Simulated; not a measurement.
# P2Mg6Rb4, r2SCAN: a self-consistent calculation at fixed positions

Program: an electronic-structure code (development build), plane waves with its own PAW datasets. The cell is a known structure type with other elements put in, at an estimated volume. It was generated, and needn't be a real material.

## Input

Lengths are in Å, energies in eV and positions fractional. Keys for the starting density, mixing and convergence are left out.

```yaml
crystal:
  lattice:
    - [5.377828, 0.0, 0.0]
    - [0.0, 6.405769, 0.0]
    - [0.0, 0.0, 8.594206]
  atoms:
    - { symbol: P, position: [0.25, 0.5, 0.57444] }
    - { symbol: P, position: [0.75, 0.5, 0.42556] }
    - { symbol: Mg, position: [0.25, 0.20949, 0.78478] }
    - { symbol: Mg, position: [0.25, 0.79051, 0.78478] }
    - { symbol: Mg, position: [0.75, 0.79051, 0.21522] }
    - { symbol: Mg, position: [0.75, 0.20949, 0.21522] }
    - { symbol: Mg, position: [0.0, 0.0, 0.0] }
    - { symbol: Mg, position: [0.5, 0.0, 0.0] }
    - { symbol: Rb, position: [0.25, 0.0, 0.3741] }
    - { symbol: Rb, position: [0.75, 0.0, 0.6259] }
    - { symbol: Rb, position: [0.25, 0.5, 0.1328] }
    - { symbol: Rb, position: [0.75, 0.5, 0.8672] }
kpoints:
  mp_grid: { grid: [4, 3, 2], shift: [0.0, 0.0, 0.5] }
magnetization:
  spin_polarized: false
scf:
  occupations: { method: methfessel_paxton, width: 0.2788 }
  lower_state_search: "off"
hamiltonian:
  pseudopotentials: { kind: paw }
  xc: r2scan
basis:
  ecutwfc: 500
```

## Result

- Free energy: -26182.8291 eV per cell, -2181.9024 eV per atom (its zero depends on the PAW datasets)
- Energy extrapolated to zero smearing: -26182.8158 eV per cell
- Valence electrons: 106
- k-points at the start of the run: 6
- Spin: not polarised

Electrons near each atom are the smooth valence density's integral over a sphere (radii in Å: P 1.39, Mg 1.40, Rb 1.40). The spheres may overlap, only waves up to 11 Å⁻¹ are summed, and the values aren't ionic charges.

| Atom | Electrons |
|---|---|
| P 1 | 4.25 |
| P 2 | 4.25 |
| Mg 3 | 9.14 |
| Mg 4 | 9.14 |
| Mg 5 | 9.14 |
| Mg 6 | 9.14 |
| Mg 7 | 9.28 |
| Mg 8 | 9.28 |
| Rb 9 | 7.54 |
| Rb 10 | 7.54 |
| Rb 11 | 7.55 |
| Rb 12 | 7.55 |

Long-wave Fourier components of the smooth valence density, as its integral over the cell times exp(-iG·r), in electrons:

| h k l | d, Å | Re | Im |
|---|---|---|---|
| 0 0 1 | 8.594 | 18.7 | 0.00 |
| 0 1 0 | 6.406 | 19.1 | 0.00 |
| 0 1 1 | 5.136 | 7.85 | 0.00 |
| 0 1 -1 | 5.136 | 7.85 | 0.00 |
| 1 0 1 | 4.559 | 17.9 | 0.00 |
| 1 0 -1 | 4.559 | -17.9 | 0.00 |
| 0 0 2 | 4.297 | -10.5 | 0.00 |
| 1 1 1 | 3.714 | 5.68 | 0.00 |
| 1 1 -1 | 3.714 | -5.68 | 0.00 |
| 1 -1 1 | 3.714 | 5.68 | 0.00 |
| 1 -1 -1 | 3.714 | -5.68 | 0.00 |
| 0 1 2 | 3.569 | 6.26 | 0.00 |
| 0 1 -2 | 3.569 | 6.26 | 0.00 |
| 1 0 2 | 3.357 | 8.94 | 0.00 |

This state isn't known to be the ground state.
